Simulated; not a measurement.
# Mo2F8, a composed functional: a self-consistent calculation at fixed positions

Program: an electronic-structure code (development build), plane waves with its own PAW datasets. The cell is a known structure type with other elements put in, at an estimated volume. It was generated, and needn't be a real material.

## Input

Lengths are in Å, energies in eV and positions fractional. Keys for the starting density, mixing and convergence are left out.

```yaml
crystal:
  lattice:
    - [0.0, 3.97431123, 0.0]
    - [1.97709893, -1.98715611, 3.99110152]
    - [5.84099938, 1.98715611, -3.99110152]
  atoms:
    - { symbol: Mo, position: [0.25755, 0.75, 0.75] }
    - { symbol: Mo, position: [0.74245, 0.25, 0.25] }
    - { symbol: F, position: [0.8758, 0.4295, 0.6879] }
    - { symbol: F, position: [0.1342, 0.0705, 0.8121] }
    - { symbol: F, position: [0.1242, 0.5705, 0.3121] }
    - { symbol: F, position: [0.8658, 0.9295, 0.1879] }
    - { symbol: F, position: [0.38, 0.6854, 0.9438] }
    - { symbol: F, position: [0.6384, 0.8146, 0.5562] }
    - { symbol: F, position: [0.62, 0.3146, 0.0562] }
    - { symbol: F, position: [0.3616, 0.1854, 0.4438] }
kpoints:
  mp_grid: { grid: [5, 4, 3], shift: [0.5, 0.5, 0.0] }
magnetization:
  spin_polarized: false
scf:
  occupations: { method: fermi_dirac }
  lower_state_search: "off"
hamiltonian:
  pseudopotentials: { kind: paw }
  xc: { exchange: b88, correlation: lda }
basis:
  ecutwfc: 420
```

## Result

- Free energy: -16585.4137 eV per cell, -1658.5414 eV per atom (its zero depends on the PAW datasets)
- Energy extrapolated to zero smearing: -16585.1604 eV per cell
- Valence electrons: 84
- k-points at the start of the run: 30
- Spin: not polarised

Electrons near each atom are the smooth valence density's integral over a sphere (radii in Å: Mo 1.40, F 0.96). The spheres may overlap, only waves up to 11 Å⁻¹ are summed, and the values aren't ionic charges.

| Atom | Electrons |
|---|---|
| Mo 1 | 14.60 |
| Mo 2 | 14.60 |
| F 3 | 6.84 |
| F 4 | 6.84 |
| F 5 | 6.84 |
| F 6 | 6.84 |
| F 7 | 6.84 |
| F 8 | 6.84 |
| F 9 | 6.84 |
| F 10 | 6.84 |

Long-wave Fourier components of the smooth valence density, as its integral over the cell times exp(-iG·r), in electrons:

| h k l | d, Å | Re | Im |
|---|---|---|---|
| 0 1 -1 | 3.991 | 16.4 | 0.00 |
| 1 0 0 | 3.558 | -0.81 | 0.00 |
| 1 -1 1 | 3.558 | -0.81 | 0.00 |
| 0 1 1 | 3.518 | -16.2 | 0.00 |
| 0 0 2 | 3.503 | -16.2 | 0.00 |
| 1 0 1 | 3.461 | 16.2 | 0.00 |
| 1 -1 0 | 3.461 | -16.2 | 0.00 |
| 1 0 -1 | 2.946 | -16.2 | 0.00 |
| 1 -1 2 | 2.946 | 16.2 | 0.00 |
| 1 1 0 | 2.375 | 10.8 | 0.00 |
| 1 -2 1 | 2.375 | -10.8 | 0.00 |
| 1 1 1 | 2.289 | 37.3 | 0.00 |
| 1 -2 0 | 2.289 | 37.3 | 0.00 |
| 1 0 -2 | 2.281 | -36.1 | 0.00 |

This state isn't known to be the ground state.
